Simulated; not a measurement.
# Ir6Ge5B2, a composed functional: a self-consistent calculation at fixed positions

Program: an electronic-structure code (development build), plane waves with its own PAW datasets. The cell is a known structure type with other elements put in, at an estimated volume. It was generated, and needn't be a real material.

## Input

Lengths are in Å, energies in eV and positions fractional. Keys for the starting density, mixing and convergence are left out.

```yaml
crystal:
  lattice:
    - [6.207876, 0.0, 0.0]
    - [-3.103938, 5.376181, 0.0]
    - [0.0, 0.0, 5.267891]
  atoms:
    - { symbol: Ir, position: [0.2551, 0.0, 0.2545] }
    - { symbol: Ir, position: [0.7449, 0.7449, 0.7455] }
    - { symbol: Ir, position: [0.0, 0.2551, 0.2545] }
    - { symbol: Ir, position: [0.2551, 0.0, 0.7455] }
    - { symbol: Ir, position: [0.7449, 0.7449, 0.2545] }
    - { symbol: Ir, position: [0.0, 0.2551, 0.7455] }
    - { symbol: Ge, position: [0.3333, 0.6667, 0.5] }
    - { symbol: Ge, position: [0.6667, 0.3333, 0.5] }
    - { symbol: Ge, position: [0.0, 0.5968, 0.0] }
    - { symbol: Ge, position: [0.5968, 0.0, 0.0] }
    - { symbol: Ge, position: [0.4032, 0.4032, 0.0] }
    - { symbol: B, position: [0.0, 0.0, 0.0] }
    - { symbol: B, position: [0.0, 0.0, 0.5] }
kpoints:
  mp_grid: { grid: [4, 4, 4], shift: [0.0, 0.0, 0.5] }
magnetization:
  spin_polarized: false
scf:
  occupations: { method: methfessel_paxton, width: 0.2126 }
  lower_state_search: "off"
hamiltonian:
  pseudopotentials: { kind: paw }
  xc: { exchange: { rpw86: 0.8, slater: 0.2 }, correlation: lyp }
basis:
  ecutwfc: 420
```

## Result

- Free energy: -93256.4939 eV per cell, -7173.5765 eV per atom (its zero depends on the PAW datasets)
- Energy extrapolated to zero smearing: -93256.4889 eV per cell
- Valence electrons: 178
- k-points at the start of the run: 14
- Spin: not polarised

Electrons near each atom are the smooth valence density's integral over a sphere (radii in Å: Ir 1.40, Ge 1.40, B 1.15). The spheres may overlap, only waves up to 11 Å⁻¹ are summed, and the values aren't ionic charges.

| Atom | Electrons |
|---|---|
| Ir 1 | 16.65 |
| Ir 2 | 16.65 |
| Ir 3 | 16.65 |
| Ir 4 | 16.65 |
| Ir 5 | 16.65 |
| Ir 6 | 16.65 |
| Ge 7 | 13.08 |
| Ge 8 | 13.08 |
| Ge 9 | 13.39 |
| Ge 10 | 13.39 |
| Ge 11 | 13.39 |
| B 12 | 3.93 |
| B 13 | 4.09 |

Long-wave Fourier components of the smooth valence density, as its integral over the cell times exp(-iG·r), in electrons:

| h k l | d, Å | Re | Im |
|---|---|---|---|
| 1 0 0 | 5.376 | 11.3 | 0.00 |
| 0 1 0 | 5.376 | 11.3 | 0.00 |
| 1 -1 0 | 5.376 | 11.3 | 0.00 |
| 0 0 1 | 5.268 | 9.63 | 0.00 |
| 1 0 1 | 3.763 | 3.26 | 0.00 |
| 1 0 -1 | 3.763 | 3.26 | 0.00 |
| 0 1 1 | 3.763 | 3.26 | 0.00 |
| 0 1 -1 | 3.763 | 3.26 | 0.00 |
| 1 -1 1 | 3.763 | 3.27 | 0.00 |
| 1 -1 -1 | 3.763 | 3.27 | 0.00 |
| 1 1 0 | 3.104 | -12.0 | -22.0 |
| 1 -2 0 | 3.104 | -12.0 | -22.0 |
| 2 -1 0 | 3.104 | -12.0 | 22.0 |
| 2 0 0 | 2.688 | -8.98 | 0.00 |

This state isn't known to be the ground state.
